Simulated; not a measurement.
# Pr2Mg4, PBE: a self-consistent calculation at fixed positions

Program: an electronic-structure code (development build), plane waves with its own PAW datasets. The cell is a known structure type with other elements put in, at an estimated volume. It was generated, and needn't be a real material.

## Input

Lengths are in Å, energies in eV and positions fractional. Keys for the starting density, mixing and convergence are left out.

```yaml
crystal:
  lattice:
    - [0.0, 4.297583, 4.297583]
    - [4.297583, 0.0, 4.297583]
    - [4.297583, 4.297583, 0.0]
  atoms:
    - { symbol: Pr, position: [0.0, 0.0, 0.0] }
    - { symbol: Pr, position: [0.25, 0.25, 0.25] }
    - { symbol: Mg, position: [0.625, 0.625, 0.625] }
    - { symbol: Mg, position: [0.125, 0.625, 0.625] }
    - { symbol: Mg, position: [0.625, 0.625, 0.125] }
    - { symbol: Mg, position: [0.625, 0.125, 0.625] }
kpoints:
  mp_grid: { grid: [4, 4, 4], shift: [0.0, 0.0, 0.0] }
magnetization:
  spin_polarized: false
scf:
  occupations: { method: gaussian, width: 0.0837 }
  lower_state_search: "off"
hamiltonian:
  pseudopotentials: { kind: paw }
  xc: pbe
basis:
  ecutwfc: 420
```

## Result

- Free energy: -21563.0161 eV per cell, -3593.8360 eV per atom (its zero depends on the PAW datasets)
- Energy extrapolated to zero smearing: -21562.9343 eV per cell
- Valence electrons: 66
- k-points at the start of the run: 8
- Spin: not polarised

Electrons near each atom are the smooth valence density's integral over a sphere (radii in Å: Pr 1.40, Mg 1.40). The spheres may overlap, only waves up to 11 Å⁻¹ are summed, and the values aren't ionic charges.

| Atom | Electrons |
|---|---|
| Pr 1 | 10.40 |
| Pr 2 | 10.40 |
| Mg 3 | 8.95 |
| Mg 4 | 8.95 |
| Mg 5 | 8.95 |
| Mg 6 | 8.95 |

Long-wave Fourier components of the smooth valence density, as its integral over the cell times exp(-iG·r), in electrons:

| h k l | d, Å | Re | Im |
|---|---|---|---|
| 0 0 1 | 4.962 | -2.92 | 2.92 |
| 0 1 0 | 4.962 | -2.92 | 2.92 |
| 1 0 0 | 4.962 | -2.92 | 2.92 |
| 1 1 1 | 4.962 | -2.92 | -2.92 |
| 0 1 -1 | 3.039 | 11.2 | 0.00 |
| 1 0 -1 | 3.039 | 11.2 | 0.00 |
| 1 1 2 | 3.039 | 11.2 | 0.00 |
| 1 -1 0 | 3.039 | 11.2 | 0.00 |
| 1 2 1 | 3.039 | 11.2 | 0.00 |
| 2 1 1 | 3.039 | 11.2 | 0.00 |
| 0 1 2 | 2.591 | 13.8 | 13.8 |
| 0 2 1 | 2.591 | 13.8 | 13.8 |
| 1 0 2 | 2.591 | 13.8 | 13.8 |
| 1 1 -1 | 2.591 | 13.8 | -13.8 |

This state isn't known to be the ground state.
